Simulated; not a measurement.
# Tl4Na4Ag2Al4, r2SCAN: a self-consistent calculation at fixed positions

Program: an electronic-structure code (development build), plane waves with its own PAW datasets. The cell is a stack of two films. It was generated, and needn't be a real material.

## Input

Lengths are in Å, energies in eV and positions fractional. Keys for the starting density, mixing and convergence are left out.

```yaml
crystal:
  lattice:
    - [5.101033, -0.043604, -0.047259]
    - [2.588279, -4.296145, 0.012833]
    - [-0.127699, -0.113767, 13.654086]
  atoms:
    - { symbol: Tl, position: [0.079012, 0.918366, 0.313466] }
    - { symbol: Tl, position: [0.407817, 0.279437, 0.633187] }
    - { symbol: Tl, position: [0.089828, 0.915592, 0.043318] }
    - { symbol: Tl, position: [0.417634, 0.244228, 0.373759] }
    - { symbol: Na, position: [0.360774, 0.311496, 0.131276] }
    - { symbol: Na, position: [0.741596, 0.568731, 0.470231] }
    - { symbol: Na, position: [0.66275, 0.623863, 0.209179] }
    - { symbol: Na, position: [0.054157, 0.935712, 0.55729] }
    - { symbol: Ag, position: [0.837548, 0.75142, 0.742922] }
    - { symbol: Ag, position: [0.201484, 0.071015, 0.810391] }
    - { symbol: Al, position: [0.699356, 0.611721, 0.912175] }
    - { symbol: Al, position: [0.543336, 0.40544, 0.778163] }
    - { symbol: Al, position: [0.156944, 0.598318, 0.930715] }
    - { symbol: Al, position: [0.628857, 0.09455, 0.918724] }
kpoints:
  mp_grid: { grid: [4, 4, 2], shift: [0.5, 0.5, 0.0] }
magnetization:
  spin_polarized: false
scf:
  occupations: { method: fermi_dirac, width: 0.1076 }
  lower_state_search: "off"
hamiltonian:
  pseudopotentials: { kind: paw }
  xc: r2scan
basis:
  ecutwfc: 500
```

## Result

- Free energy: -69152.6385 eV per cell, -4939.4742 eV per atom (its zero depends on the PAW datasets)
- Energy extrapolated to zero smearing: -69152.5439 eV per cell
- Valence electrons: 138
- k-points at the start of the run: 16
- Spin: not polarised

Electrons near each atom are the smooth valence density's integral over a sphere (radii in Å: Tl 1.40, Na 1.40, Ag 1.40, Al 1.40). The spheres may overlap, only waves up to 11 Å⁻¹ are summed, and the values aren't ionic charges.

| Atom | Electrons |
|---|---|
| Tl 1 | 11.36 |
| Tl 2 | 11.55 |
| Tl 3 | 11.66 |
| Tl 4 | 11.36 |
| Na 5 | 8.34 |
| Na 6 | 8.26 |
| Na 7 | 8.27 |
| Na 8 | 8.31 |
| Ag 9 | 18.17 |
| Ag 10 | 18.15 |
| Al 11 | 2.52 |
| Al 12 | 2.57 |
| Al 13 | 2.95 |
| Al 14 | 2.66 |

Long-wave Fourier components of the smooth valence density, as its integral over the cell times exp(-iG·r), in electrons:

| h k l | d, Å | Re | Im |
|---|---|---|---|
| 0 0 1 | 13.651 | -4.80 | 14.5 |
| 0 0 2 | 6.825 | -21.9 | 4.35 |
| 0 0 3 | 4.550 | -3.35 | -20.0 |
| 1 1 0 | 4.414 | -4.92 | 4.37 |
| 1 0 0 | 4.346 | 8.82 | -13.8 |
| 0 1 0 | 4.273 | 18.6 | 4.05 |
| 1 1 -1 | 4.209 | 2.84 | 9.75 |
| 1 1 1 | 4.191 | 4.12 | -24.1 |
| 1 0 -1 | 4.171 | 6.58 | -19.4 |
| 1 0 1 | 4.112 | 4.07 | 2.13 |
| 0 1 1 | 4.098 | 2.65 | 14.6 |
| 0 1 -1 | 4.059 | 10.0 | -7.72 |
| 1 1 -2 | 3.719 | 3.21 | 3.36 |
| 1 0 -2 | 3.708 | -2.83 | -7.38 |

This state isn't known to be the ground state.
